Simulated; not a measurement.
# In2Si2O8, PBE: a self-consistent calculation at fixed positions

Program: an electronic-structure code (development build), plane waves with its own PAW datasets. The cell is a known structure type with other elements put in, then strained and with its atoms displaced. It was generated, and needn't be a real material.

## Input

Lengths are in Å, energies in eV and positions fractional. Keys for the starting density, mixing and convergence are left out.

```yaml
crystal:
  lattice:
    - [-3.533781, 3.54952, 3.077838]
    - [3.371785, -3.514152, 2.856227]
    - [3.529972, 3.510343, -3.038125]
  atoms:
    - { symbol: In, position: [0.878161, 0.132196, 0.744291] }
    - { symbol: In, position: [0.127008, 0.875311, 0.247605] }
    - { symbol: Si, position: [0.373072, 0.63576, 0.757254] }
    - { symbol: Si, position: [0.623519, 0.366481, 0.249171] }
    - { symbol: O, position: [0.27398, 0.192303, 0.066118] }
    - { symbol: O, position: [0.191424, 0.618973, 0.92894] }
    - { symbol: O, position: [0.62201, 0.19668, 0.421995] }
    - { symbol: O, position: [0.201197, 0.274395, 0.561467] }
    - { symbol: O, position: [0.725995, 0.798017, 0.937495] }
    - { symbol: O, position: [0.814168, 0.728496, 0.427057] }
    - { symbol: O, position: [0.378759, 0.808315, 0.569858] }
    - { symbol: O, position: [0.81401, 0.393092, 0.071268] }
kpoints:
  mp_grid: { grid: [4, 4, 4], shift: [0.0, 0.5, 0.5] }
magnetization:
  spin_polarized: false
scf:
  occupations: { method: fermi_dirac }
  lower_state_search: "off"
hamiltonian:
  pseudopotentials: { kind: paw }
  xc: pbe
basis:
  ecutwfc: 420
```

## Result

- Free energy: -17007.3017 eV per cell, -1417.2751 eV per atom (its zero depends on the PAW datasets)
- Energy extrapolated to zero smearing: -17007.1290 eV per cell
- Valence electrons: 82
- k-points at the start of the run: 32
- Spin: not polarised

Electrons near each atom are the smooth valence density's integral over a sphere (radii in Å: In 1.40, Si 1.40, O 0.95). The spheres may overlap, only waves up to 11 Å⁻¹ are summed, and the values aren't ionic charges.

| Atom | Electrons |
|---|---|
| In 1 | 11.33 |
| In 2 | 11.44 |
| Si 3 | 7.05 |
| Si 4 | 7.39 |
| O 5 | 5.75 |
| O 6 | 5.79 |
| O 7 | 5.81 |
| O 8 | 5.76 |
| O 9 | 5.70 |
| O 10 | 5.78 |
| O 11 | 5.73 |
| O 12 | 5.72 |

Long-wave Fourier components of the smooth valence density, as its integral over the cell times exp(-iG·r), in electrons:

| h k l | d, Å | Re | Im |
|---|---|---|---|
| 1 -1 0 | 4.934 | -0.87 | -1.03 |
| 0 0 1 | 4.931 | 0.03 | -0.75 |
| 1 0 -1 | 4.619 | 8.76 | -0.12 |
| 1 0 0 | 4.566 | 9.31 | -0.50 |
| 0 1 -1 | 4.514 | -10.0 | 1.30 |
| 0 1 0 | 4.380 | 8.13 | 0.06 |
| 1 -1 1 | 3.530 | -26.9 | -0.73 |
| 1 -1 -1 | 3.447 | 26.8 | -0.17 |
| 1 1 -1 | 2.964 | -1.49 | -0.99 |
| 2 -1 0 | 2.817 | 1.34 | -0.19 |
| 2 -1 -1 | 2.808 | -2.96 | 0.80 |
| 1 0 -2 | 2.795 | 0.92 | -0.10 |
| 0 1 -2 | 2.792 | 0.38 | 1.03 |
| 1 0 1 | 2.759 | 1.62 | -0.02 |

This state isn't known to be the ground state.
